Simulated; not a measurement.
# Sb2Zn2AgO8, a composed functional: a self-consistent calculation at fixed positions

Program: an electronic-structure code (development build), plane waves with its own PAW datasets. The cell is a known structure type with other elements put in, then strained and with its atoms displaced. It was generated, and needn't be a real material.

## Input

Lengths are in Å, energies in eV and positions fractional. Keys for the starting density, mixing and convergence are left out.

```yaml
crystal:
  lattice:
    - [5.238496, 0.052845, -0.031053]
    - [0.461042, 6.966701, 0.248882]
    - [-2.09793, -1.636556, 4.769389]
  atoms:
    - { symbol: Sb, position: [0.853002, 0.276334, 0.148847] }
    - { symbol: Sb, position: [0.154453, 0.720792, 0.863594] }
    - { symbol: Zn, position: [0.244168, 0.192092, 0.738302] }
    - { symbol: Zn, position: [0.765479, 0.817127, 0.26658] }
    - { symbol: Ag, position: [0.497965, 0.505202, 0.492439] }
    - { symbol: O, position: [0.64671, 0.159488, 0.797434] }
    - { symbol: O, position: [0.369273, 0.845974, 0.200729] }
    - { symbol: O, position: [0.189333, 0.335473, 0.129754] }
    - { symbol: O, position: [0.803506, 0.666542, 0.859746] }
    - { symbol: O, position: [0.740547, 0.497144, 0.293879] }
    - { symbol: O, position: [0.253947, 0.481894, 0.704896] }
    - { symbol: O, position: [0.904853, 0.122663, 0.344008] }
    - { symbol: O, position: [0.097105, 0.87744, 0.667117] }
kpoints:
  mp_grid: { grid: [4, 3, 4], shift: [0.0, 0.0, 0.0] }
magnetization:
  spin_polarized: false
scf:
  occupations: { method: cold, width: 0.1434 }
  lower_state_search: "off"
hamiltonian:
  pseudopotentials: { kind: paw }
  xc: { exchange: r2scan, correlation: pbesol }
basis:
  ecutwfc: 500
```

## Result

- Free energy: -31840.6311 eV per cell, -2449.2793 eV per atom (its zero depends on the PAW datasets)
- Energy extrapolated to zero smearing: -31840.6268 eV per cell
- Valence electrons: 121
- k-points at the start of the run: 26
- Spin: not polarised

Electrons near each atom are the smooth valence density's integral over a sphere (radii in Å: Sb 1.40, Zn 1.40, Ag 1.40, O 0.95). The spheres may overlap, only waves up to 11 Å⁻¹ are summed, and the values aren't ionic charges.

| Atom | Electrons |
|---|---|
| Sb 1 | 15.50 |
| Sb 2 | 15.21 |
| Zn 3 | 11.21 |
| Zn 4 | 11.17 |
| Ag 5 | 18.38 |
| O 6 | 5.84 |
| O 7 | 5.87 |
| O 8 | 5.77 |
| O 9 | 5.76 |
| O 10 | 5.99 |
| O 11 | 5.88 |
| O 12 | 5.99 |
| O 13 | 5.95 |

Long-wave Fourier components of the smooth valence density, as its integral over the cell times exp(-iG·r), in electrons:

| h k l | d, Å | Re | Im |
|---|---|---|---|
| 0 1 0 | 6.673 | -15.9 | -0.58 |
| 1 0 0 | 4.814 | 4.22 | -0.14 |
| 0 0 1 | 4.812 | -1.58 | -0.79 |
| 0 1 -1 | 4.576 | 12.6 | -0.05 |
| 1 0 -1 | 4.351 | -14.2 | -1.16 |
| 1 1 -1 | 4.077 | 7.74 | 1.88 |
| 1 -1 0 | 3.989 | 12.8 | 1.73 |
| 1 1 0 | 3.824 | 14.9 | 0.06 |
| 0 1 1 | 3.460 | 6.10 | 0.21 |
| 0 2 0 | 3.337 | -15.3 | 0.99 |
| 1 -1 -1 | 3.326 | -42.9 | -0.75 |
| 0 2 -1 | 3.207 | -52.0 | 1.92 |
| 1 2 -1 | 2.982 | 21.6 | -3.77 |
| 1 0 1 | 2.889 | 41.9 | -0.74 |

This state isn't known to be the ground state.
